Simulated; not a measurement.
# PLiBr4Mn, r2SCAN: a self-consistent calculation at fixed positions

Program: an electronic-structure code (development build), plane waves with its own PAW datasets. The cell is a known structure type with other elements put in, at an estimated volume. It was generated, and needn't be a real material.

## Input

Lengths are in Å, energies in eV and positions fractional. Keys for the starting density, mixing and convergence are left out.

```yaml
crystal:
  lattice:
    - [0.0, 6.2503, 0.0]
    - [6.2503, 0.0, 0.0]
    - [3.12515, 3.12515, -4.85493]
  atoms:
    - { symbol: P, position: [0.75, 0.25, 0.5] }
    - { symbol: Li, position: [0.5, 0.5, 0.0] }
    - { symbol: Br, position: [0.412, 0.9223, 0.7304] }
    - { symbol: Br, position: [0.0777, 0.1424, 0.2696] }
    - { symbol: Br, position: [0.8576, 0.3473, 0.7304] }
    - { symbol: Br, position: [0.6527, 0.588, 0.2696] }
    - { symbol: Mn, position: [0.0, 0.0, 0.0] }
kpoints:
  mp_grid: { grid: [4, 4, 4], shift: [0.0, 0.0, 0.0] }
magnetization:
  spin_polarized: false
scf:
  occupations: { method: fermi_dirac, width: 0.0142 }
  lower_state_search: "off"
hamiltonian:
  pseudopotentials: { kind: paw }
  xc: r2scan
total_charge: 2
basis:
  ecutwfc: 500
```

## Result

- Free energy: -16046.6034 eV per cell, -2292.3719 eV per atom (its zero depends on the PAW datasets)
- Energy extrapolated to zero smearing: -16046.5962 eV per cell
- Valence electrons: 49
- k-points at the start of the run: 14
- Spin: not polarised

Electrons near each atom are the smooth valence density's integral over a sphere (radii in Å: P 1.39, Li 1.40, Br 1.40, Mn 1.40). The spheres may overlap, only waves up to 11 Å⁻¹ are summed, and the values aren't ionic charges.

| Atom | Electrons |
|---|---|
| P 1 | 4.79 |
| Li 2 | 2.45 |
| Br 3 | 6.11 |
| Br 4 | 6.11 |
| Br 5 | 6.11 |
| Br 6 | 6.11 |
| Mn 7 | 13.92 |

Long-wave Fourier components of the smooth valence density, as its integral over the cell times exp(-iG·r), in electrons:

| h k l | d, Å | Re | Im |
|---|---|---|---|
| 0 1 0 | 5.256 | 11.1 | -6.39 |
| 0 1 1 | 5.256 | 11.1 | 6.39 |
| 1 0 0 | 5.256 | 11.1 | 6.39 |
| 1 0 1 | 5.256 | 11.1 | -6.39 |
| 0 0 1 | 4.855 | 9.31 | 0.00 |
| 1 1 1 | 4.420 | 10.8 | 0.00 |
| 1 -1 0 | 4.420 | 10.8 | 0.00 |
| 1 1 0 | 3.268 | 14.6 | -12.3 |
| 1 1 2 | 3.268 | 14.6 | 12.3 |
| 1 -1 1 | 3.268 | 14.6 | -12.3 |
| 1 -1 -1 | 3.268 | 14.6 | 12.3 |
| 0 2 1 | 3.125 | 3.21 | 0.00 |
| 2 0 1 | 3.125 | 3.21 | 0.00 |
| 0 1 2 | 2.874 | 8.02 | -0.17 |

This state isn't known to be the ground state.
